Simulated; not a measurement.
# Cs2CrBrO2, PBE0: a self-consistent calculation at fixed positions

Program: an electronic-structure code (development build), plane waves with its own PAW datasets. The cell is a known structure type with other elements put in, at an estimated volume. It was generated, and needn't be a real material.

## Input

Lengths are in Å, energies in eV and positions fractional. Keys for the starting density, mixing and convergence are left out.

```yaml
crystal:
  lattice:
    - [4.51068054, 0.0, 0.0]
    - [-2.25534027, 3.9063698, 0.0]
    - [-2.25534027, 1.30212327, 10.33174555]
  atoms:
    - { symbol: Cs, position: [0.7475, 0.2525, 0.2425], spin: 0.0 }
    - { symbol: Cs, position: [0.2525, 0.7475, 0.7575], spin: 0.0 }
    - { symbol: Cr, position: [0.5, 0.5, 0.5], spin: 3.0 }
    - { symbol: Br, position: [0.0, 0.0, 0.0], spin: 0.0 }
    - { symbol: O, position: [0.439, 0.561, 0.317], spin: 0.0 }
    - { symbol: O, position: [0.561, 0.439, 0.683], spin: 0.0 }
kpoints:
  mp_grid: { grid: [5, 5, 2], shift: [0, 0, 0] }
magnetization:
  spin_polarized: true
scf:
  occupations: { method: fermi_dirac }
hamiltonian:
  pseudopotentials: { kind: paw }
  xc: pbe0
basis:
  ecutwfc: 420
```

## Result

- Free energy: -18646.7559 eV per cell, -3107.7926 eV per atom (its zero depends on the PAW datasets)
- Energy extrapolated to zero smearing: -18646.7551 eV per cell
- Valence electrons: 51
- k-points at the start of the run: 18
- Spin: collinear
- Total spin moment of the cell: about 3.0 μB

Electrons near each atom are the smooth valence density's integral over a sphere (radii in Å: Cs 1.40, Cr 1.40, Br 1.40, O 0.95). The spheres may overlap, only waves up to 11 Å⁻¹ are summed, and the values aren't ionic charges. The spin moments are the program's own, from other spheres that don't overlap.

| Atom | Electrons | Spin moment, μB |
|---|---|---|
| Cs 1 | 6.73 | -0.01 |
| Cs 2 | 6.73 | -0.01 |
| Cr 3 | 13.35 | 2.67 |
| Br 4 | 6.09 | -0.01 |
| O 5 | 5.55 | -0.47 |
| O 6 | 5.55 | -0.47 |

Long-wave Fourier components of the smooth valence density, as its integral over the cell times exp(-iG·r), in electrons:

| h k l | d, Å | Re | Im |
|---|---|---|---|
| 0 0 1 | 10.332 | -10.6 | 0.00 |
| 0 0 2 | 5.166 | -2.30 | 0.00 |
| 0 1 0 | 3.876 | -16.1 | 0.00 |
| 1 0 0 | 3.876 | -16.1 | 0.00 |
| 1 -1 -1 | 3.876 | -16.1 | 0.00 |
| 0 1 1 | 3.788 | 13.2 | 0.00 |
| 1 0 -1 | 3.788 | 13.2 | 0.00 |
| 1 -1 0 | 3.788 | 13.2 | 0.00 |
| 0 1 -1 | 3.488 | 22.1 | 0.00 |
| 1 0 1 | 3.488 | 22.1 | 0.00 |
| 1 -1 -2 | 3.488 | 22.1 | 0.00 |
| 0 0 3 | 3.444 | 2.21 | 0.00 |
| 0 1 2 | 3.305 | -3.67 | 0.00 |
| 1 0 -2 | 3.305 | -3.67 | 0.00 |

This state isn't known to be the ground state. A hybrid can settle in a wrong state on a partly filled d or f shell, so these values are doubtful.
